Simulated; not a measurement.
# Cl8Au4, PBE: a self-consistent calculation at fixed positions

Program: an electronic-structure code (development build), plane waves with its own PAW datasets. The cell is a known structure type with other elements put in, then strained and with its atoms displaced. It was generated, and needn't be a real material.

## Input

Lengths are in Å, energies in eV and positions fractional. Keys for the starting density, mixing and convergence are left out.

```yaml
crystal:
  lattice:
    - [0.094702, 4.194537, -0.049915]
    - [3.174147, -2.093299, 5.487818]
    - [10.266117, 2.398649, -5.254843]
  atoms:
    - { symbol: Cl, position: [0.282501, 0.135788, 0.134982] }
    - { symbol: Cl, position: [0.804188, 0.347474, 0.356934] }
    - { symbol: Cl, position: [0.753784, 0.891252, 0.865585] }
    - { symbol: Cl, position: [0.148662, 0.581071, 0.63578] }
    - { symbol: Cl, position: [0.241205, 0.29612, 0.921536] }
    - { symbol: Cl, position: [0.338269, 0.162708, 0.577741] }
    - { symbol: Cl, position: [0.814184, 0.652333, 0.078498] }
    - { symbol: Cl, position: [0.736032, 0.829606, 0.404804] }
    - { symbol: Au, position: [0.740504, 0.225869, 0.745579] }
    - { symbol: Au, position: [0.266653, 0.736611, 0.28376] }
    - { symbol: Au, position: [0.054537, 0.953674, 0.987972] }
    - { symbol: Au, position: [0.510579, 0.47733, 0.531008] }
kpoints:
  mp_grid: { grid: [5, 3, 2], shift: [0.5, 0.5, 0.5] }
magnetization:
  spin_polarized: false
scf:
  occupations: { method: gaussian, width: 0.0111 }
  lower_state_search: "off"
hamiltonian:
  pseudopotentials: { kind: paw }
  xc: pbe
basis:
  ecutwfc: 420
```

## Result

- Free energy: -61231.1407 eV per cell, -5102.5951 eV per atom (its zero depends on the PAW datasets)
- Energy extrapolated to zero smearing: -61231.1407 eV per cell
- Valence electrons: 132
- k-points at the start of the run: 15
- Spin: not polarised

Electrons near each atom are the smooth valence density's integral over a sphere (radii in Å: Cl 1.28, Au 1.40). The spheres may overlap, only waves up to 11 Å⁻¹ are summed, and the values aren't ionic charges.

| Atom | Electrons |
|---|---|
| Cl 1 | 6.20 |
| Cl 2 | 6.14 |
| Cl 3 | 6.46 |
| Cl 4 | 6.57 |
| Cl 5 | 6.24 |
| Cl 6 | 6.49 |
| Cl 7 | 6.35 |
| Cl 8 | 6.14 |
| Au 9 | 17.63 |
| Au 10 | 17.59 |
| Au 11 | 18.43 |
| Au 12 | 18.43 |

Long-wave Fourier components of the smooth valence density, as its integral over the cell times exp(-iG·r), in electrons:

| h k l | d, Å | Re | Im |
|---|---|---|---|
| 0 0 1 | 11.447 | -3.32 | 4.38 |
| 0 1 0 | 6.331 | 1.34 | -0.95 |
| 0 0 2 | 5.724 | 8.00 | 2.66 |
| 0 1 1 | 5.686 | 63.4 | 5.82 |
| 0 1 -1 | 5.405 | 2.44 | 2.16 |
| 0 1 2 | 4.378 | -9.43 | 13.3 |
| 0 1 -2 | 4.125 | 8.44 | -7.16 |
| 1 0 1 | 3.963 | 8.42 | -4.96 |
| 1 -1 1 | 3.941 | 6.93 | -4.00 |
| 1 -1 0 | 3.901 | 6.72 | -10.6 |
| 1 0 0 | 3.874 | -0.35 | -2.64 |
| 0 0 3 | 3.816 | 13.1 | 8.50 |
| 1 0 2 | 3.629 | -7.47 | 0.69 |
| 1 -1 2 | 3.573 | 40.2 | -20.9 |

This state isn't known to be the ground state.
